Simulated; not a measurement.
# Si2Cu2Pr2, PBE: a self-consistent calculation at fixed positions

Program: an electronic-structure code (development build), plane waves with its own PAW datasets. The cell is strained, with displaced atoms. It was generated, and needn't be a real material.

## Input

Lengths are in Å, energies in eV and positions fractional. Keys for the starting density, mixing and convergence are left out.

```yaml
crystal:
  lattice:
    - [4.226562, 0.049031, -0.086599]
    - [-2.070819, 3.698414, 0.051751]
    - [-0.162204, 0.018279, 8.463489]
  atoms:
    - { symbol: Si, position: [0.30678, 0.551317, 0.768955] }
    - { symbol: Si, position: [0.617727, 0.302033, 0.233376] }
    - { symbol: Cu, position: [0.366141, 0.629515, 0.226256] }
    - { symbol: Cu, position: [0.646041, 0.315932, 0.754741] }
    - { symbol: Pr, position: [0.911595, 0.918916, 0.986441] }
    - { symbol: Pr, position: [0.990394, 0.979583, 0.506267] }
kpoints:
  mp_grid: { grid: [5, 5, 2], shift: [0.5, 0.0, 0.0] }
magnetization:
  spin_polarized: false
scf:
  occupations: { method: fermi_dirac }
  lower_state_search: "off"
hamiltonian:
  pseudopotentials: { kind: paw }
  xc: pbe
basis:
  ecutwfc: 420
```

## Result

- Free energy: -28392.1475 eV per cell, -4732.0246 eV per atom (its zero depends on the PAW datasets)
- Energy extrapolated to zero smearing: -28391.6546 eV per cell
- Valence electrons: 72
- k-points at the start of the run: 26
- Spin: not polarised

Electrons near each atom are the smooth valence density's integral over a sphere (radii in Å: Si 1.40, Cu 1.40, Pr 1.40). The spheres may overlap, only waves up to 11 Å⁻¹ are summed, and the values aren't ionic charges.

| Atom | Electrons |
|---|---|
| Si 1 | 3.53 |
| Si 2 | 3.42 |
| Cu 3 | 18.69 |
| Cu 4 | 18.75 |
| Pr 5 | 10.38 |
| Pr 6 | 10.31 |

Long-wave Fourier components of the smooth valence density, as the integral over the cell of the density times exp(-iG·r), in electrons:

| h k l | d, Å | Re | Im |
|---|---|---|---|
| 0 0 1 | 8.458 | 4.04 | 1.61 |
| 0 0 2 | 4.229 | -20.2 | -3.05 |
| 0 1 0 | 3.722 | -6.13 | 0.31 |
| 1 0 0 | 3.710 | -8.86 | 4.57 |
| 1 -1 0 | 3.637 | 4.68 | 1.92 |
| 1 0 -1 | 3.439 | 18.4 | -0.47 |
| 0 1 1 | 3.413 | 20.1 | 7.58 |
| 0 1 -1 | 3.400 | -25.6 | -0.51 |
| 1 -1 -1 | 3.387 | -26.1 | 7.31 |
| 1 0 1 | 3.358 | -24.2 | 3.70 |
| 1 -1 1 | 3.298 | 25.0 | -2.02 |
| 1 0 -2 | 2.835 | 31.8 | -0.58 |
| 0 0 3 | 2.819 | -8.07 | 0.57 |
| 1 -1 -2 | 2.809 | 13.7 | -1.76 |

This state isn't known to be the ground state. Spin polarisation was switched off, and a magnetic state may lie much lower.
